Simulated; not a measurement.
# Ti4O12Mn4, PBE +U: a self-consistent calculation at fixed positions

Program: an electronic-structure code (development build), plane waves with its own PAW datasets. The cell is a known structure type with other elements put in, at an estimated volume. It was generated, and needn't be a real material.

## Input

Lengths are in Å, energies in eV and positions fractional. Keys for the starting density, mixing and convergence are left out.

```yaml
crystal:
  lattice:
    - [2.54702594, 1.47052634, 4.81588989]
    - [-2.54702594, 4.41157699, 0.0]
    - [2.54702594, 7.35262765, -4.81588989]
  atoms:
    - { symbol: Ti, position: [0.28366, 0.14183, 0.85817], spin: 1.0 }
    - { symbol: Ti, position: [0.78366, 0.14183, 0.35817], spin: -1.0 }
    - { symbol: Ti, position: [0.21634, 0.85817, 0.64183], spin: 1.0 }
    - { symbol: Ti, position: [0.71634, 0.85817, 0.14183], spin: -1.0 }
    - { symbol: O, position: [0.338225, 0.71405, 0.108725], spin: 0.0 }
    - { symbol: O, position: [0.838225, 0.71405, 0.608725], spin: 0.0 }
    - { symbol: O, position: [0.149, 0.44695, 0.9195], spin: 0.0 }
    - { symbol: O, position: [0.649, 0.44695, 0.4195], spin: 0.0 }
    - { symbol: O, position: [0.471775, 0.0685, 0.242275], spin: 0.0 }
    - { symbol: O, position: [0.971775, 0.0685, 0.742275], spin: 0.0 }
    - { symbol: O, position: [0.161775, 0.28595, 0.391275], spin: 0.0 }
    - { symbol: O, position: [0.661775, 0.28595, 0.891275], spin: 0.0 }
    - { symbol: O, position: [0.351, 0.55305, 0.5805], spin: 0.0 }
    - { symbol: O, position: [0.851, 0.55305, 0.0805], spin: 0.0 }
    - { symbol: O, position: [0.028225, 0.9315, 0.257725], spin: 0.0 }
    - { symbol: O, position: [0.528225, 0.9315, 0.757725], spin: 0.0 }
    - { symbol: Mn, position: [0.20942, 0.35471, 0.14529], spin: 4.5 }
    - { symbol: Mn, position: [0.70942, 0.35471, 0.64529], spin: -4.5 }
    - { symbol: Mn, position: [0.29058, 0.64529, 0.35471], spin: 4.5 }
    - { symbol: Mn, position: [0.79058, 0.64529, 0.85471], spin: -4.5 }
kpoints:
  mp_grid: { grid: [3, 4, 3], shift: [0.5, 0.5, 0.5] }
magnetization:
  spin_polarized: true
scf:
  occupations: { method: fermi_dirac }
hamiltonian:
  pseudopotentials: { kind: paw }
  xc: pbe
  hubbard:
    projectors: atomic
    sites:
      - { species: Mn, l: d, u_eff: 1.63 }
      - { species: Ti, l: d, u_eff: 1.39 }
total_charge: 2
basis:
  ecutwfc: 420
```

## Result

- Free energy: -32428.8964 eV per cell, -1621.4448 eV per atom (its zero depends on the PAW datasets)
- Energy extrapolated to zero smearing: -32428.7776 eV per cell
- Valence electrons: 178
- k-points at the start of the run: 18
- Spin: collinear
- Total spin moment of the cell: about -18.0 μB

Electrons near each atom are the smooth valence density's integral over a sphere (radii in Å: Ti 1.40, O 0.95, Mn 1.40). The spheres may overlap, only waves up to 11 Å⁻¹ are summed, and the values aren't ionic charges. The spin moments are the program's own, from other spheres that don't overlap.

| Atom | Electrons | Spin moment, μB |
|---|---|---|
| Ti 1 | 10.79 | -0.69 |
| Ti 2 | 10.79 | -0.69 |
| Ti 3 | 10.79 | -0.69 |
| Ti 4 | 10.79 | -0.69 |
| O 5 | 5.69 | 0.05 |
| O 6 | 5.69 | 0.05 |
| O 7 | 5.69 | 0.05 |
| O 8 | 5.69 | 0.05 |
| O 9 | 5.69 | 0.05 |
| O 10 | 5.69 | 0.05 |
| O 11 | 5.69 | 0.05 |
| O 12 | 5.69 | 0.05 |
| O 13 | 5.69 | 0.05 |
| O 14 | 5.69 | 0.05 |
| O 15 | 5.69 | 0.05 |
| O 16 | 5.69 | 0.05 |
| Mn 17 | 15.39 | -3.02 |
| Mn 18 | 15.39 | -3.02 |
| Mn 19 | 15.39 | -3.02 |
| Mn 20 | 15.39 | -3.02 |

Long-wave Fourier components of the smooth valence density, as its integral over the cell times exp(-iG·r), in electrons:

| h k l | d, Å | Re | Im |
|---|---|---|---|
| 1 0 -1 | 4.816 | 20.9 | 0.00 |
| 1 0 1 | 4.219 | -12.6 | 0.00 |
| 0 1 0 | 4.219 | -12.6 | 0.00 |
| 0 1 2 | 4.219 | -12.6 | 0.00 |
| 0 0 2 | 3.765 | -23.7 | 0.00 |
| 1 -1 -1 | 3.765 | -23.7 | 0.00 |
| 1 1 1 | 3.765 | -23.7 | 0.00 |
| 2 0 0 | 2.795 | -55.5 | 0.00 |
| 1 1 -1 | 2.795 | -55.5 | 0.00 |
| 1 -1 -3 | 2.795 | -55.5 | 0.00 |
| 1 -1 1 | 2.547 | 38.9 | 0.00 |
| 1 1 3 | 2.547 | 38.9 | 0.00 |
| 0 2 2 | 2.547 | 38.9 | 0.00 |
| 2 1 0 | 2.417 | 2.04 | 0.00 |

This state isn't known to be the ground state.
